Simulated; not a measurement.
# Co2F4, PBEsol +U with spin-orbit coupling: a self-consistent calculation at fixed positions

Program: an electronic-structure code (development build), plane waves with its own PAW datasets. The cell is a known structure type with other elements put in, at an estimated volume. It was generated, and needn't be a real material.

## Input

Lengths are in Å, energies in eV and positions fractional. Keys for the starting density, mixing and convergence are left out.

```yaml
crystal:
  lattice:
    - [4.529996, 0.0, 0.0]
    - [0.0, 4.529996, 0.0]
    - [0.0, 0.0, 3.017975]
  atoms:
    - { symbol: Co, position: [0.0, 0.0, 0.0], spin: 3, spin_axis: [1.0, 0.0, 0.0] }
    - { symbol: Co, position: [0.5, 0.5, 0.5], spin: 3, spin_axis: [1.0, 0.0, 0.0] }
    - { symbol: F, position: [0.303, 0.303, 0.0] }
    - { symbol: F, position: [0.197, 0.803, 0.5] }
    - { symbol: F, position: [0.697, 0.697, 0.0] }
    - { symbol: F, position: [0.803, 0.197, 0.5] }
kpoints:
  mp_grid: { grid: [4, 4, 6], shift: [0.0, 0.0, 0.0] }
magnetization:
  noncollinear: true
  spin_orbit: true
scf:
  occupations: { method: fermi_dirac }
hamiltonian:
  pseudopotentials: { kind: paw_fr }
  xc: pbesol
  hubbard:
    projectors: all-electron-ortho-atomic
    sites: [{ species: Co, l: d, u_eff: 5.3 }]
basis:
  ecutwfc: 420
```

## Result

- Free energy: -13384.9160 eV per cell, -2230.8193 eV per atom (its zero depends on the PAW datasets)
- Energy extrapolated to zero smearing: -13384.9160 eV per cell
- Valence electrons: 62
- k-points at the start of the run: 36
- Spin: spinor wavefunctions
- Total spin moment of the cell: about (0.3, 0.0, 0.0) μB

Electrons near each atom are the smooth valence density's integral over a sphere (radii in Å: Co 1.39, F 0.96). The spheres may overlap, only waves up to 11 Å⁻¹ are summed, and the values aren't ionic charges. The spin moments are the program's own, under a smooth weight round each atom that overlaps its neighbours', so an atom can show some of a neighbour's spin and they needn't add up to the total.

| Atom | Electrons | Spin moment (x, y, z), μB |
|---|---|---|
| Co 1 | 17.01 | 0.13, 2.62, 0.00 |
| Co 2 | 17.01 | 0.13, -2.62, 0.00 |
| F 3 | 6.79 | 0.02, -0.10, 0.00 |
| F 4 | 6.79 | 0.02, 0.10, 0.00 |
| F 5 | 6.79 | 0.02, -0.10, 0.00 |
| F 6 | 6.79 | 0.02, 0.10, 0.00 |

Eigenvalues of the Hubbard occupation matrices (spin and orbital together):

- Co 1 3d: 0.03 0.10 0.11 0.99 1.00 1.00 1.00 1.00 1.00 1.00
- Co 2 3d: 0.03 0.10 0.11 0.99 1.00 1.00 1.00 1.00 1.00 1.00

Long-wave Fourier components of the smooth valence density, as its integral over the cell times exp(-iG·r), in electrons:

| h k l | d, Å | Re | Im |
|---|---|---|---|
| 1 1 0 | 3.203 | 28.0 | 0.00 |
| 1 -1 0 | 3.203 | 28.0 | 0.00 |
| 0 1 1 | 2.512 | 16.1 | 0.00 |
| 0 1 -1 | 2.512 | 16.1 | 0.00 |
| 1 0 1 | 2.512 | 16.1 | 0.00 |
| 1 0 -1 | 2.512 | 16.1 | 0.00 |
| 0 2 0 | 2.265 | 7.04 | 0.00 |
| 2 0 0 | 2.265 | 7.04 | 0.00 |
| 1 1 1 | 2.197 | -15.6 | 0.00 |
| 1 1 -1 | 2.197 | -15.6 | 0.00 |
| 1 -1 1 | 2.197 | 15.6 | 0.00 |
| 1 -1 -1 | 2.197 | 15.6 | 0.00 |
| 1 2 0 | 2.026 | 9.44 | 0.00 |
| 1 -2 0 | 2.026 | -9.44 | 0.00 |

This state isn't known to be the ground state.
